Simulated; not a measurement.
# MgF, PBE: a self-consistent calculation at fixed positions

Program: an electronic-structure code (development build), plane waves with its own PAW datasets. The cell is a known structure type with other elements put in, then strained and with its atoms displaced. It was generated, and needn't be a real material.

## Input

Lengths are in Å, energies in eV and positions fractional. Keys for the starting density, mixing and convergence are left out.

```yaml
crystal:
  lattice:
    - [-0.022482, 2.175085, 2.267904]
    - [2.208274, -0.013136, 2.258558]
    - [2.258069, 2.215534, -0.062931]
  atoms:
    - { symbol: Mg, position: [0.013488, 0.92915, 0.907378] }
    - { symbol: F, position: [0.484784, 0.565175, 0.487736] }
kpoints:
  mp_grid: { grid: [7, 7, 7], shift: [0.0, 0.5, 0.0] }
magnetization:
  spin_polarized: false
scf:
  occupations: { method: fermi_dirac }
  lower_state_search: "off"
hamiltonian:
  pseudopotentials: { kind: paw }
  xc: pbe
basis:
  ecutwfc: 420
```

## Result

- Free energy: -2732.3686 eV per cell, -1366.1843 eV per atom (its zero depends on the PAW datasets)
- Energy extrapolated to zero smearing: -2732.3604 eV per cell
- Valence electrons: 17
- k-points at the start of the run: 172
- Spin: not polarised

Electrons near each atom are the smooth valence density's integral over a sphere (radii in Å: Mg 1.40, F 0.96). The spheres may overlap, only waves up to 11 Å⁻¹ are summed, and the values aren't ionic charges.

| Atom | Electrons |
|---|---|
| Mg 1 | 9.72 |
| F 2 | 6.79 |

Long-wave Fourier components of the smooth valence density, as its integral over the cell times exp(-iG·r), in electrons:

| h k l | d, Å | Re | Im |
|---|---|---|---|
| 0 0 1 | 2.652 | 0.55 | 3.31 |
| 1 0 0 | 2.588 | 1.63 | -1.05 |
| 0 1 0 | 2.576 | 1.40 | 4.83 |
| 1 1 1 | 2.556 | -0.95 | 6.49 |
| 1 1 0 | 2.293 | 10.2 | 0.78 |
| 0 1 1 | 2.243 | 7.38 | 3.77 |
| 1 0 1 | 2.201 | 9.69 | 3.66 |
| 1 0 -1 | 1.630 | 6.95 | -2.99 |
| 0 1 -1 | 1.607 | 7.52 | -2.07 |
| 1 1 2 | 1.581 | 3.09 | 4.34 |
| 1 2 1 | 1.579 | 3.18 | 2.98 |
| 2 1 1 | 1.570 | 6.00 | 3.22 |
| 1 -1 0 | 1.562 | 6.60 | -1.02 |
| 1 1 -1 | 1.398 | 1.96 | -0.07 |

This state isn't known to be the ground state.
